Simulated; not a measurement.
# K4O6Pb4, a composed functional: a self-consistent calculation at fixed positions

Program: an electronic-structure code (development build), plane waves with its own PAW datasets. The cell matches entry 1527769 of the Crystallography Open Database, at 1.038 times its volume per atom.

## Input

Lengths are in Å, energies in eV and positions fractional. Keys for the starting density, mixing and convergence are left out.

```yaml
crystal:
  lattice:
    - [-4.262806, 4.262806, 4.262806]
    - [4.262806, -4.262806, 4.262806]
    - [4.262806, 4.262806, -4.262806]
  atoms:
    - { symbol: K, position: [0.0464, 0.0464, 0.0464] }
    - { symbol: K, position: [0.5, 0.0, 0.4536] }
    - { symbol: K, position: [0.4536, 0.5, 0.0] }
    - { symbol: K, position: [0.0, 0.4536, 0.5] }
    - { symbol: O, position: [0.25, 0.5387, 0.2887] }
    - { symbol: O, position: [0.75, 0.9613, 0.2113] }
    - { symbol: O, position: [0.2887, 0.25, 0.5387] }
    - { symbol: O, position: [0.2113, 0.75, 0.9613] }
    - { symbol: O, position: [0.5387, 0.2887, 0.25] }
    - { symbol: O, position: [0.9613, 0.2113, 0.75] }
    - { symbol: Pb, position: [0.5124, 0.5124, 0.5124] }
    - { symbol: Pb, position: [0.5, 0.0, 0.9876] }
    - { symbol: Pb, position: [0.9876, 0.5, 0.0] }
    - { symbol: Pb, position: [0.0, 0.9876, 0.5] }
kpoints:
  mp_grid: { grid: [3, 3, 3], shift: [0.0, 0.0, 0.0] }
magnetization:
  spin_polarized: false
scf:
  occupations: { method: fermi_dirac, width: 0.0123 }
  lower_state_search: "off"
hamiltonian:
  pseudopotentials: { kind: paw }
  xc: { exchange: rpw86, correlation: lda }
basis:
  ecutwfc: 420
```

## Result

- Free energy: -58145.9674 eV per cell, -4153.2834 eV per atom (its zero depends on the PAW datasets)
- Energy extrapolated to zero smearing: -58145.9674 eV per cell
- Valence electrons: 128
- k-points at the start of the run: 4
- Spin: not polarised

Electrons near each atom are the smooth valence density's integral over a sphere (radii in Å: K 1.40, O 0.95, Pb 1.40). The spheres may overlap, only waves up to 11 Å⁻¹ are summed, and the values aren't ionic charges.

| Atom | Electrons |
|---|---|
| K 1 | 7.87 |
| K 2 | 7.87 |
| K 3 | 7.87 |
| K 4 | 7.87 |
| O 5 | 5.65 |
| O 6 | 5.65 |
| O 7 | 5.65 |
| O 8 | 5.65 |
| O 9 | 5.65 |
| O 10 | 5.65 |
| Pb 11 | 12.06 |
| Pb 12 | 12.06 |
| Pb 13 | 12.06 |
| Pb 14 | 12.06 |

Long-wave Fourier components of the smooth valence density, as its integral over the cell times exp(-iG·r), in electrons:

| h k l | d, Å | Re | Im |
|---|---|---|---|
| 0 0 1 | 6.029 | 0.00 | -10.9 |
| 0 1 0 | 6.029 | 0.00 | -10.9 |
| 0 1 -1 | 6.029 | 0.00 | 10.9 |
| 1 0 0 | 6.029 | 0.00 | -10.9 |
| 1 0 -1 | 6.029 | 0.00 | -10.9 |
| 1 -1 0 | 6.029 | 0.00 | 10.9 |
| 1 1 -1 | 4.263 | -23.9 | 0.00 |
| 1 -1 1 | 4.263 | -23.9 | 0.00 |
| 1 -1 -1 | 4.263 | -23.9 | 0.00 |
| 0 1 1 | 3.481 | 3.55 | 7.55 |
| 0 1 -2 | 3.481 | 3.55 | 7.55 |
| 0 2 -1 | 3.481 | -3.55 | 7.55 |
| 1 0 1 | 3.481 | 3.55 | 7.55 |
| 1 0 -2 | 3.481 | -3.55 | -7.55 |

This state isn't known to be the ground state.
